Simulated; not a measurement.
# Mo2P2O10, PBE: a self-consistent calculation at fixed positions

Program: an electronic-structure code (development build), plane waves with its own PAW datasets. The cell is a slab in vacuum. It was generated, and needn't be a real material.

## Input

Lengths are in Å, energies in eV and positions fractional. Keys for the starting density, mixing and convergence are left out.

```yaml
crystal:
  lattice:
    - [7.369746, 0.0, 0.0]
    - [1.781505, -4.856012, 0.0]
    - [0.0, 0.0, 13.78672]
  atoms:
    - { symbol: Mo, position: [0.710072, 0.194369, 0.25638] }
    - { symbol: Mo, position: [0.049792, 0.707321, 0.102367] }
    - { symbol: P, position: [0.017528, 0.562057, 0.309222] }
    - { symbol: P, position: [0.45809, 0.758344, 0.216292] }
    - { symbol: O, position: [0.288508, 0.410896, 0.025418] }
    - { symbol: O, position: [0.908775, 0.015074, 0.142229] }
    - { symbol: O, position: [0.848228, 0.794949, 0.317792] }
    - { symbol: O, position: [0.320289, 0.836582, 0.30524] }
    - { symbol: O, position: [0.915162, 0.532208, 0.035028] }
    - { symbol: O, position: [0.51278, 0.031352, 0.193284] }
    - { symbol: O, position: [0.931931, 0.286229, 0.28024] }
    - { symbol: O, position: [0.313787, 0.727813, 0.139072] }
    - { symbol: O, position: [0.11774, 0.474707, 0.199581] }
    - { symbol: O, position: [0.626341, 0.503995, 0.197723] }
kpoints:
  mp_grid: { grid: [3, 4, 1], shift: [0.5, 0.5, 0.0] }
magnetization:
  spin_polarized: false
scf:
  occupations: { method: fermi_dirac }
  lower_state_search: "off"
hamiltonian:
  pseudopotentials: { kind: paw }
  xc: pbe
basis:
  ecutwfc: 420
```

## Result

- Free energy: -17087.2153 eV per cell, -1220.5154 eV per atom (its zero depends on the PAW datasets)
- Energy extrapolated to zero smearing: -17087.0563 eV per cell
- Valence electrons: 98
- k-points at the start of the run: 6
- Spin: not polarised

Electrons near each atom are the smooth valence density's integral over a sphere (radii in Å: Mo 1.40, P 1.39, O 0.95). The spheres may overlap, only waves up to 11 Å⁻¹ are summed, and the values aren't ionic charges.

| Atom | Electrons |
|---|---|
| Mo 1 | 13.36 |
| Mo 2 | 14.26 |
| P 3 | 7.44 |
| P 4 | 9.45 |
| O 5 | 5.28 |
| O 6 | 5.86 |
| O 7 | 6.02 |
| O 8 | 5.73 |
| O 9 | 5.54 |
| O 10 | 5.75 |
| O 11 | 5.72 |
| O 12 | 5.88 |
| O 13 | 5.91 |
| O 14 | 6.14 |

Long-wave Fourier components of the smooth valence density, as its integral over the cell times exp(-iG·r), in electrons:

| h k l | d, Å | Re | Im |
|---|---|---|---|
| 0 0 1 | 13.787 | 29.0 | -75.3 |
| 1 0 0 | 6.919 | 15.2 | 3.93 |
| 0 0 2 | 6.893 | -33.4 | -25.3 |
| 1 0 1 | 6.184 | 16.2 | -14.9 |
| 1 0 -1 | 6.184 | 0.20 | -0.23 |
| 1 0 2 | 4.883 | 0.18 | -18.1 |
| 1 0 -2 | 4.883 | 14.0 | -9.72 |
| 0 1 0 | 4.856 | -9.44 | 10.4 |
| 1 1 0 | 4.834 | 4.77 | 14.2 |
| 0 0 3 | 4.596 | -2.71 | 10.7 |
| 0 1 1 | 4.580 | -5.05 | 7.32 |
| 0 1 -1 | 4.580 | -16.9 | 5.32 |
| 1 1 1 | 4.562 | 5.49 | 3.38 |
| 1 1 -1 | 4.562 | -7.73 | 20.0 |

This state isn't known to be the ground state.
